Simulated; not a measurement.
# P2O4H2, PBE: a self-consistent calculation at fixed positions

Program: an electronic-structure code (development build), plane waves with its own PAW datasets. The cell is a known structure type with other elements put in, then strained and with its atoms displaced. It was generated, and needn't be a real material.

## Input

Lengths are in Å, energies in eV and positions fractional. Keys for the starting density, mixing and convergence are left out.

```yaml
crystal:
  lattice:
    - [1.576291, 2.689646, -0.0358]
    - [-1.545626, 2.671941, -0.055082]
    - [0.059467, -0.161825, 9.551385]
  atoms:
    - { symbol: P, position: [0.015313, 0.993208, 0.004556] }
    - { symbol: P, position: [0.026259, 0.007903, 0.50129] }
    - { symbol: O, position: [0.313517, 0.361086, 0.105855] }
    - { symbol: O, position: [0.657379, 0.661073, 0.599267] }
    - { symbol: O, position: [0.319624, 0.340148, 0.389025] }
    - { symbol: O, position: [0.713351, 0.634788, 0.889233] }
    - { symbol: H, position: [0.325269, 0.321289, 0.246107] }
    - { symbol: H, position: [0.662788, 0.656117, 0.755489] }
kpoints:
  mp_grid: { grid: [7, 7, 2], shift: [0.0, 0.0, 0.0] }
magnetization:
  spin_polarized: false
scf:
  occupations: { method: cold, width: 0.2065 }
  lower_state_search: "off"
hamiltonian:
  pseudopotentials: { kind: paw }
  xc: pbe
basis:
  ecutwfc: 420
```

## Result

- Free energy: -3806.6556 eV per cell, -475.8319 eV per atom (its zero depends on the PAW datasets)
- Energy extrapolated to zero smearing: -3806.6539 eV per cell
- Valence electrons: 36
- k-points at the start of the run: 50
- Spin: not polarised

Electrons near each atom are the smooth valence density's integral over a sphere (radii in Å: P 1.39, O 0.95, H 0.66). The spheres may overlap, only waves up to 11 Å⁻¹ are summed, and the values aren't ionic charges.

| Atom | Electrons |
|---|---|
| P 1 | 4.62 |
| P 2 | 4.73 |
| O 3 | 5.69 |
| O 4 | 5.67 |
| O 5 | 5.64 |
| O 6 | 5.65 |
| H 7 | 0.58 |
| H 8 | 0.57 |

Long-wave Fourier components of the smooth valence density, as its integral over the cell times exp(-iG·r), in electrons:

| h k l | d, Å | Re | Im |
|---|---|---|---|
| 0 0 1 | 9.547 | -0.12 | -0.29 |
| 0 0 2 | 4.773 | 9.59 | 0.11 |
| 0 0 3 | 3.182 | -0.60 | 0.11 |
| 1 0 0 | 2.711 | -4.53 | -0.34 |
| 0 1 0 | 2.684 | -7.73 | -0.09 |
| 1 1 0 | 2.679 | -6.20 | -0.25 |
| 1 0 -1 | 2.612 | 11.0 | 0.06 |
| 1 0 1 | 2.604 | -8.65 | 0.29 |
| 1 1 -1 | 2.603 | -9.51 | 0.66 |
| 0 1 -1 | 2.603 | 8.02 | -0.17 |
| 0 1 1 | 2.565 | -9.30 | -0.25 |
| 1 1 1 | 2.557 | 8.97 | 0.88 |
| 0 0 4 | 2.387 | -10.8 | -1.51 |
| 1 1 -2 | 2.371 | 0.50 | 0.62 |

This state isn't known to be the ground state.
